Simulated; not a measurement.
# CoF2H2, a composed functional: a self-consistent calculation at fixed positions

Program: an electronic-structure code (development build), plane waves with its own PAW datasets. The cell is a known structure type with other elements put in, at an estimated volume. It was generated, and needn't be a real material.

## Input

Lengths are in Å, energies in eV and positions fractional. Keys for the starting density, mixing and convergence are left out.

```yaml
crystal:
  lattice:
    - [3.24226, 0.0, 0.0]
    - [-1.62113, 2.807881, 0.0]
    - [0.0, 0.0, 4.776081]
  atoms:
    - { symbol: Co, position: [0.0, 0.0, 0.0], spin: 3.0 }
    - { symbol: F, position: [0.3333, 0.6667, 0.2153] }
    - { symbol: F, position: [0.6667, 0.3333, 0.7847] }
    - { symbol: H, position: [0.3333, 0.6667, 0.4537] }
    - { symbol: H, position: [0.6667, 0.3333, 0.5463] }
kpoints:
  mp_grid: { grid: [4, 4, 2], shift: [0, 0, 0] }
magnetization:
  spin_polarized: true
scf:
  occupations: { method: fermi_dirac }
hamiltonian:
  pseudopotentials: { kind: paw }
  xc:
    exchange: pbe
    correlation: pbe
    exx: [{ coeff: 0.348, omega: 0.89 }, { coeff: 0.076 }]
basis:
  ecutwfc: 420
```

## Result

The hybrid ran on the mesh above. Its free energy and density were then corrected to a 6×6×4 mesh, by adding the change that a PBE run showed between the two meshes.

- Free energy: -6767.7395 eV per cell, -1353.5479 eV per atom (its zero depends on the PAW datasets)
- Valence electrons: 33
- k-points at the start of the run: 14
- Spin: collinear
- Total spin moment of the cell: about 2.0 μB

Electrons near each atom are the smooth valence density's integral over a sphere (radii in Å: Co 1.39, F 0.96, H 0.66). The spheres may overlap, only waves up to 11 Å⁻¹ are summed, and the values aren't ionic charges. The spin moments are the program's own, from other spheres that don't overlap.

| Atom | Electrons | Spin moment, μB |
|---|---|---|
| Co 1 | 16.41 | 1.88 |
| F 2 | 6.81 | 0.01 |
| F 3 | 6.81 | 0.01 |
| H 4 | 0.66 | -0.01 |
| H 5 | 0.66 | -0.01 |

Long-wave Fourier components of the smooth valence density, as its integral over the cell times exp(-iG·r), in electrons:

| h k l | d, Å | Re | Im |
|---|---|---|---|
| 0 0 1 | 4.776 | 16.2 | 0.00 |
| 1 0 0 | 2.808 | 6.62 | 0.00 |
| 0 1 0 | 2.808 | 6.62 | 0.00 |
| 1 -1 0 | 2.808 | 6.61 | 0.00 |
| 1 0 1 | 2.421 | 2.42 | 0.00 |
| 1 0 -1 | 2.421 | 18.8 | 0.00 |
| 0 1 1 | 2.421 | 18.8 | 0.00 |
| 0 1 -1 | 2.421 | 2.42 | 0.00 |
| 1 -1 1 | 2.421 | 18.8 | 0.00 |
| 1 -1 -1 | 2.421 | 2.42 | 0.00 |
| 0 0 2 | 2.388 | 3.23 | 0.00 |
| 0 1 2 | 1.819 | 14.3 | 0.00 |
| 0 1 -2 | 1.819 | 9.73 | 0.00 |
| 1 0 2 | 1.819 | 9.73 | 0.00 |

This state isn't known to be the ground state.
